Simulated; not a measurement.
# LuS, a composed functional: a self-consistent calculation at fixed positions

Program: an electronic-structure code (development build), plane waves with its own PAW datasets. The cell is a known structure type with other elements put in, at an estimated volume. It was generated, and needn't be a real material.

## Input

Lengths are in Å, energies in eV and positions fractional. Keys for the starting density, mixing and convergence are left out.

```yaml
crystal:
  lattice:
    - [0.0, 2.732473, 2.732473]
    - [2.732473, 0.0, 2.732473]
    - [2.732473, 2.732473, 0.0]
  atoms:
    - { symbol: Lu, position: [0.0, 0.0, 0.0] }
    - { symbol: S, position: [0.5, 0.5, 0.5] }
kpoints:
  mp_grid: { grid: [3, 3, 3], shift: [0, 0, 0] }
magnetization:
  spin_polarized: false
scf:
  occupations: { method: gaussian, width: 0.0504 }
hamiltonian:
  pseudopotentials: { kind: paw }
  xc: { preset: r2scan0, exx: 0.208 }
basis:
  ecutwfc: 500
```

## Result

The hybrid ran on the mesh above. Its free energy and density were then corrected to a 6×6×6 mesh, by adding the change that an r2SCAN run showed between the two meshes.

- Free energy: -15649.5165 eV per cell, -7824.7583 eV per atom (its zero depends on the PAW datasets)
- Valence electrons: 31
- k-points at the start of the run: 4
- Spin: not polarised

Electrons near each atom are the smooth valence density's integral over a sphere (radii in Å: Lu 1.40, S 1.32). The spheres may overlap, only waves up to 11 Å⁻¹ are summed, and the values aren't ionic charges.

| Atom | Electrons |
|---|---|
| Lu 1 | 22.91 |
| S 2 | 5.55 |

Long-wave Fourier components of the smooth valence density, as its integral over the cell times exp(-iG·r), in electrons:

| h k l | d, Å | Re | Im |
|---|---|---|---|
| 0 0 1 | 3.155 | 14.8 | 0.00 |
| 0 1 0 | 3.155 | 14.8 | 0.00 |
| 1 0 0 | 3.155 | 14.8 | 0.00 |
| 1 1 1 | 3.155 | 14.8 | 0.00 |
| 0 1 1 | 2.732 | 18.4 | 0.00 |
| 1 0 1 | 2.732 | 18.4 | 0.00 |
| 1 1 0 | 2.732 | 18.4 | 0.00 |
| 0 1 -1 | 1.932 | 12.8 | 0.00 |
| 1 0 -1 | 1.932 | 12.8 | 0.00 |
| 1 1 2 | 1.932 | 12.8 | 0.00 |
| 1 2 1 | 1.932 | 12.8 | 0.00 |
| 1 -1 0 | 1.932 | 12.8 | 0.00 |
| 2 1 1 | 1.932 | 12.8 | 0.00 |
| 0 1 2 | 1.648 | 9.83 | 0.00 |

A later search on this cell and these settings reached a state 30 meV per atom lower, so the state above isn't the ground state.
